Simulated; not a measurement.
# Si2LuPt2, r2SCAN: a self-consistent calculation at fixed positions

Program: an electronic-structure code (development build), plane waves with its own PAW datasets. The cell matches entry 1538219 of the Crystallography Open Database, at 0.985 times its volume per atom.

## Input

Lengths are in Å, energies in eV and positions fractional. Keys for the starting density, mixing and convergence are left out.

```yaml
crystal:
  lattice:
    - [0.0, 4.074169, 0.0]
    - [4.074169, 0.0, 0.0]
    - [2.037084, 2.037084, -4.94383]
  atoms:
    - { symbol: Si, position: [0.37, 0.37, 0.26] }
    - { symbol: Si, position: [0.63, 0.63, 0.74] }
    - { symbol: Lu, position: [0.0, 0.0, 0.0] }
    - { symbol: Pt, position: [0.75, 0.25, 0.5] }
    - { symbol: Pt, position: [0.25, 0.75, 0.5] }
kpoints:
  mp_grid: { grid: [5, 5, 4], shift: [0.0, 0.0, 0.0] }
magnetization:
  spin_polarized: false
scf:
  occupations: { method: tetrahedron }
  lower_state_search: "off"
hamiltonian:
  pseudopotentials: { kind: paw }
  xc: r2scan
basis:
  ecutwfc: 500
```

## Result

- Free energy: -41100.0275 eV per cell, -8220.0055 eV per atom (its zero depends on the PAW datasets)
- Valence electrons: 69
- k-points at the start of the run: 33
- Spin: not polarised

Electrons near each atom are the smooth valence density's integral over a sphere (radii in Å: Si 1.40, Lu 1.40, Pt 1.40). The spheres may overlap, only waves up to 11 Å⁻¹ are summed, and the values aren't ionic charges.

| Atom | Electrons |
|---|---|
| Si 1 | 4.08 |
| Si 2 | 4.08 |
| Lu 3 | 22.79 |
| Pt 4 | 17.50 |
| Pt 5 | 17.50 |

Long-wave Fourier components of the smooth valence density, as its integral over the cell times exp(-iG·r), in electrons:

| h k l | d, Å | Re | Im |
|---|---|---|---|
| 0 0 1 | 4.944 | -8.64 | 0.00 |
| 0 1 0 | 3.767 | 16.8 | 0.00 |
| 0 1 1 | 3.767 | 16.8 | 0.00 |
| 1 0 0 | 3.767 | 16.8 | 0.00 |
| 1 0 1 | 3.767 | 16.8 | 0.00 |
| 1 1 1 | 2.881 | -2.41 | 0.00 |
| 1 -1 0 | 2.881 | -2.41 | 0.00 |
| 0 1 2 | 2.562 | 16.4 | 0.00 |
| 0 1 -1 | 2.562 | 16.4 | 0.00 |
| 1 0 2 | 2.562 | 16.4 | 0.00 |
| 1 0 -1 | 2.562 | 16.4 | 0.00 |
| 1 1 0 | 2.489 | 32.9 | 0.00 |
| 1 1 2 | 2.489 | 32.9 | 0.00 |
| 1 -1 1 | 2.489 | 32.9 | 0.00 |

This state isn't known to be the ground state.
